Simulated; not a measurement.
# BaS, r2SCAN: a self-consistent calculation at fixed positions

Program: an electronic-structure code (development build), plane waves with its own PAW datasets. The cell is a known structure type with other elements put in, at an estimated volume. It was generated, and needn't be a real material.

## Input

Lengths are in Å, energies in eV and positions fractional. Keys for the starting density, mixing and convergence are left out.

```yaml
crystal:
  lattice:
    - [0.0, 3.158109, 3.158109]
    - [3.158109, 0.0, 3.158109]
    - [3.158109, 3.158109, 0.0]
  atoms:
    - { symbol: Ba, position: [0.0, 0.0, 0.0] }
    - { symbol: S, position: [0.5, 0.5, 0.5] }
kpoints:
  mp_grid: { grid: [5, 5, 5], shift: [0.0, 0.0, 0.0] }
magnetization:
  spin_polarized: false
scf:
  occupations: { method: cold, width: 0.0859 }
  lower_state_search: "off"
hamiltonian:
  pseudopotentials: { kind: paw }
  xc: r2scan
basis:
  ecutwfc: 500
```

## Result

- Free energy: -6875.1057 eV per cell, -3437.5529 eV per atom (its zero depends on the PAW datasets)
- Energy extrapolated to zero smearing: -6875.1057 eV per cell
- Valence electrons: 16
- k-points at the start of the run: 10
- Spin: not polarised

Electrons near each atom are the smooth valence density's integral over a sphere (radii in Å: Ba 1.40, S 1.32). The spheres may overlap, only waves up to 11 Å⁻¹ are summed, and the values aren't ionic charges.

| Atom | Electrons |
|---|---|
| Ba 1 | 7.37 |
| S 2 | 5.37 |

Long-wave Fourier components of the smooth valence density, as its integral over the cell times exp(-iG·r), in electrons:

| h k l | d, Å | Re | Im |
|---|---|---|---|
| 0 0 1 | 3.647 | 1.02 | 0.00 |
| 0 1 0 | 3.647 | 1.02 | 0.00 |
| 1 0 0 | 3.647 | 1.02 | 0.00 |
| 1 1 1 | 3.647 | 1.02 | 0.00 |
| 0 1 1 | 3.158 | 6.76 | 0.00 |
| 1 0 1 | 3.158 | 6.76 | 0.00 |
| 1 1 0 | 3.158 | 6.76 | 0.00 |
| 0 1 -1 | 2.233 | 2.78 | 0.00 |
| 1 0 -1 | 2.233 | 2.78 | 0.00 |
| 1 1 2 | 2.233 | 2.78 | 0.00 |
| 1 -1 0 | 2.233 | 2.78 | 0.00 |
| 1 2 1 | 2.233 | 2.78 | 0.00 |
| 2 1 1 | 2.233 | 2.78 | 0.00 |
| 0 1 2 | 1.904 | 0.19 | 0.00 |

This state isn't known to be the ground state.
